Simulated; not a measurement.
# Tl3Y3Mg3, PBE: a self-consistent calculation at fixed positions

Program: an electronic-structure code (development build), plane waves with its own PAW datasets. The cell is strained, with displaced atoms. It was generated, and needn't be a real material.

## Input

Lengths are in Å, energies in eV and positions fractional. Keys for the starting density, mixing and convergence are left out.

```yaml
crystal:
  lattice:
    - [3.859508, 6.593908, 0.057928]
    - [-3.975265, 6.66074, -0.010338]
    - [0.041829, 0.016836, 4.635848]
  atoms:
    - { symbol: Tl, position: [0.372215, 0.298727, 0.489485] }
    - { symbol: Tl, position: [0.674227, 0.659543, 0.44485] }
    - { symbol: "Y", position: [0.58071, 0.435288, 0.999245] }
    - { symbol: "Y", position: [0.384197, 0.029997, 0.994215] }
    - { symbol: "Y", position: [0.044481, 0.560813, 0.974234] }
    - { symbol: Tl, position: [0.030489, 0.00235, 0.94151] }
    - { symbol: Mg, position: [0.223154, 0.761908, 0.529637] }
    - { symbol: Mg, position: [0.71484, 0.028997, 0.473559] }
    - { symbol: Mg, position: [0.023302, 0.206961, 0.550218] }
kpoints:
  mp_grid: { grid: [3, 3, 4], shift: [0.5, 0.0, 0.0] }
magnetization:
  spin_polarized: false
scf:
  occupations: { method: fermi_dirac }
  lower_state_search: "off"
hamiltonian:
  pseudopotentials: { kind: paw }
  xc: pbe
basis:
  ecutwfc: 420
```

## Result

- Free energy: -51650.5562 eV per cell, -5738.9507 eV per atom (its zero depends on the PAW datasets)
- Energy extrapolated to zero smearing: -51650.4814 eV per cell
- Valence electrons: 102
- k-points at the start of the run: 19
- Spin: not polarised

Electrons near each atom are the smooth valence density's integral over a sphere (radii in Å: Tl 1.40, Y 1.40, Mg 1.40). The spheres may overlap, only waves up to 11 Å⁻¹ are summed, and the values aren't ionic charges.

| Atom | Electrons |
|---|---|
| Tl 1 | 11.57 |
| Tl 2 | 11.39 |
| Y 3 | 8.76 |
| Y 4 | 8.86 |
| Y 5 | 8.73 |
| Tl 6 | 11.60 |
| Mg 7 | 8.98 |
| Mg 8 | 9.02 |
| Mg 9 | 9.10 |

Long-wave Fourier components of the smooth valence density, as the integral over the cell of the density times exp(-iG·r), in electrons:

| h k l | d, Å | Re | Im |
|---|---|---|---|
| 0 1 0 | 6.795 | 5.97 | -4.71 |
| 1 0 0 | 6.692 | 0.52 | -5.84 |
| 1 1 0 | 6.627 | 3.83 | -1.24 |
| 0 0 1 | 4.635 | -11.5 | 3.88 |
| 1 -1 0 | 3.917 | 11.2 | -5.18 |
| 1 2 0 | 3.877 | 10.4 | 2.64 |
| 0 1 -1 | 3.850 | -2.96 | -2.91 |
| 1 0 1 | 3.845 | 12.6 | 4.16 |
| 2 1 0 | 3.820 | 12.0 | -8.12 |
| 1 1 1 | 3.812 | 5.22 | 2.27 |
| 0 1 1 | 3.809 | 1.64 | 4.29 |
| 1 1 -1 | 3.785 | 1.90 | -8.86 |
| 1 0 -1 | 3.777 | -0.12 | -12.9 |
| 0 2 0 | 3.397 | 5.11 | -10.2 |

This state isn't known to be the ground state.
